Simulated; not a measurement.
# Rb2Cu2Pb2S6, PBE: a self-consistent calculation at fixed positions

Program: an electronic-structure code (development build), plane waves with its own PAW datasets. The cell is a known structure type with other elements put in, then strained and with its atoms displaced. It was generated, and needn't be a real material.

## Input

Lengths are in Å, energies in eV and positions fractional. Keys for the starting density, mixing and convergence are left out.

```yaml
crystal:
  lattice:
    - [4.038335, -0.063161, -0.043343]
    - [2.129671, -7.230813, 0.025835]
    - [0.111967, 0.070145, -10.940938]
  atoms:
    - { symbol: Rb, position: [0.72745, 0.509216, 0.749001] }
    - { symbol: Rb, position: [0.235358, 0.491554, 0.242551] }
    - { symbol: Cu, position: [0.46525, 0.07191, 0.741555] }
    - { symbol: Cu, position: [0.538081, 0.939152, 0.246506] }
    - { symbol: Pb, position: [0.035771, 0.987777, 0.989847] }
    - { symbol: Pb, position: [0.025986, 0.002172, 0.495059] }
    - { symbol: S, position: [0.068327, 0.878015, 0.743487] }
    - { symbol: S, position: [0.931717, 0.133864, 0.246586] }
    - { symbol: S, position: [0.382167, 0.24348, 0.945915] }
    - { symbol: S, position: [0.625928, 0.737917, 0.432334] }
    - { symbol: S, position: [0.649514, 0.738552, 0.057794] }
    - { symbol: S, position: [0.385501, 0.244515, 0.573141] }
kpoints:
  mp_grid: { grid: [5, 3, 2], shift: [0.0, 0.5, 0.5] }
magnetization:
  spin_polarized: false
scf:
  occupations: { method: fermi_dirac }
  lower_state_search: "off"
hamiltonian:
  pseudopotentials: { kind: paw }
  xc: pbe
basis:
  ecutwfc: 420
```

## Result

- Free energy: -49015.1793 eV per cell, -4084.5983 eV per atom (its zero depends on the PAW datasets)
- Energy extrapolated to zero smearing: -49015.0188 eV per cell
- Valence electrons: 120
- k-points at the start of the run: 15
- Spin: not polarised

Electrons near each atom are the smooth valence density's integral over a sphere (radii in Å: Rb 1.40, Cu 1.40, Pb 1.40, S 1.32). The spheres may overlap, only waves up to 11 Å⁻¹ are summed, and the values aren't ionic charges.

| Atom | Electrons |
|---|---|
| Rb 1 | 7.46 |
| Rb 2 | 7.46 |
| Cu 3 | 18.50 |
| Cu 4 | 18.32 |
| Pb 5 | 11.85 |
| Pb 6 | 11.85 |
| S 7 | 5.26 |
| S 8 | 5.23 |
| S 9 | 5.18 |
| S 10 | 5.18 |
| S 11 | 5.19 |
| S 12 | 5.27 |

Long-wave Fourier components of the smooth valence density, as its integral over the cell times exp(-iG·r), in electrons:

| h k l | d, Å | Re | Im |
|---|---|---|---|
| 0 0 1 | 10.938 | 0.03 | 0.45 |
| 0 1 0 | 7.196 | 49.0 | -0.61 |
| 0 1 -1 | 6.049 | -14.8 | 0.66 |
| 0 1 1 | 5.975 | 13.1 | 1.78 |
| 0 0 2 | 5.469 | -22.1 | -2.18 |
| 0 1 -2 | 4.383 | -2.77 | 2.07 |
| 0 1 2 | 4.326 | -6.00 | 1.78 |
| 1 1 0 | 3.918 | -17.0 | -1.74 |
| 1 0 0 | 3.855 | -16.9 | -2.54 |
| 1 1 1 | 3.709 | -2.18 | 2.43 |
| 1 1 -1 | 3.669 | 1.75 | -1.29 |
| 1 0 1 | 3.663 | 4.22 | -1.50 |
| 0 0 3 | 3.646 | 2.67 | 0.95 |
| 1 0 -1 | 3.609 | -3.07 | 1.01 |

This state isn't known to be the ground state.
